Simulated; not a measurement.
# BrCe3P2B, PBE: a self-consistent calculation at fixed positions

Program: an electronic-structure code (development build), plane waves with its own PAW datasets. The system is an isolated atom, molecule or cluster in a periodic box.

## Input

Lengths are in Å, energies in eV and positions fractional. Keys for the starting density, mixing and convergence are left out.

```yaml
crystal:
  lattice:
    - [10.61696, 0.0, 0.0]
    - [0.0, 13.092531, 0.0]
    - [0.0, 0.0, 11.826372]
  atoms:
    - { symbol: Br, position: [0.37433733, 0.431992056, 0.351842621] }
    - { symbol: Ce, position: [0.57802113, 0.303556602, 0.484757237] }
    - { symbol: P, position: [0.542873007, 0.386964566, 0.663943896] }
    - { symbol: Ce, position: [0.397303963, 0.541019629, 0.60463711] }
    - { symbol: P, position: [0.586151765, 0.648914303, 0.514666997] }
    - { symbol: Ce, position: [0.62566267, 0.562032545, 0.336056104] }
    - { symbol: B, position: [0.554393486, 0.696443398, 0.627730171] }
kpoints:
  mp_grid: { grid: [1, 1, 1], shift: [0.0, 0.0, 0.0] }
magnetization:
  spin_polarized: false
scf:
  occupations: { method: fermi_dirac }
  lower_state_search: "off"
hamiltonian:
  pseudopotentials: { kind: paw }
  xc: pbe
basis:
  ecutwfc: 420
```

## Result

- Free energy: -24171.1113 eV per cell, -3453.0159 eV per atom (its zero depends on the PAW datasets)
- Energy extrapolated to zero smearing: -24170.5612 eV per cell
- Valence electrons: 56
- k-points at the start of the run: 1
- Spin: not polarised

Electrons near each atom are the smooth valence density's integral over a sphere (radii in Å: Br 1.40, Ce 1.40, P 1.39, B 1.15). The spheres may overlap, only waves up to 11 Å⁻¹ are summed, and the values aren't ionic charges.

| Atom | Electrons |
|---|---|
| Br 1 | 6.05 |
| Ce 2 | 9.46 |
| P 3 | 4.61 |
| Ce 4 | 9.42 |
| P 5 | 5.42 |
| Ce 6 | 9.46 |
| B 7 | 3.07 |

Long-wave Fourier components of the smooth valence density, as its integral over the cell times exp(-iG·r), in electrons:

| h k l | d, Å | Re | Im |
|---|---|---|---|
| 0 1 0 | 13.092 | -38.5 | -2.74 |
| 0 0 1 | 11.826 | -38.6 | -2.14 |
| 1 0 0 | 10.617 | -42.2 | 6.40 |
| 0 1 1 | 8.776 | 24.0 | 6.33 |
| 0 1 -1 | 8.776 | 26.2 | -0.06 |
| 1 1 0 | 8.246 | 27.7 | 1.53 |
| 1 -1 0 | 8.246 | 28.8 | -3.79 |
| 1 0 1 | 7.900 | 34.0 | -5.35 |
| 1 0 -1 | 7.900 | 25.0 | -3.88 |
| 1 1 1 | 6.764 | -23.2 | 0.54 |
| 1 1 -1 | 6.764 | -16.0 | -5.84 |
| 1 -1 1 | 6.764 | -23.0 | -1.42 |
| 1 -1 -1 | 6.764 | -12.4 | 7.42 |
| 0 2 0 | 6.546 | 8.64 | -1.65 |

This state isn't known to be the ground state.
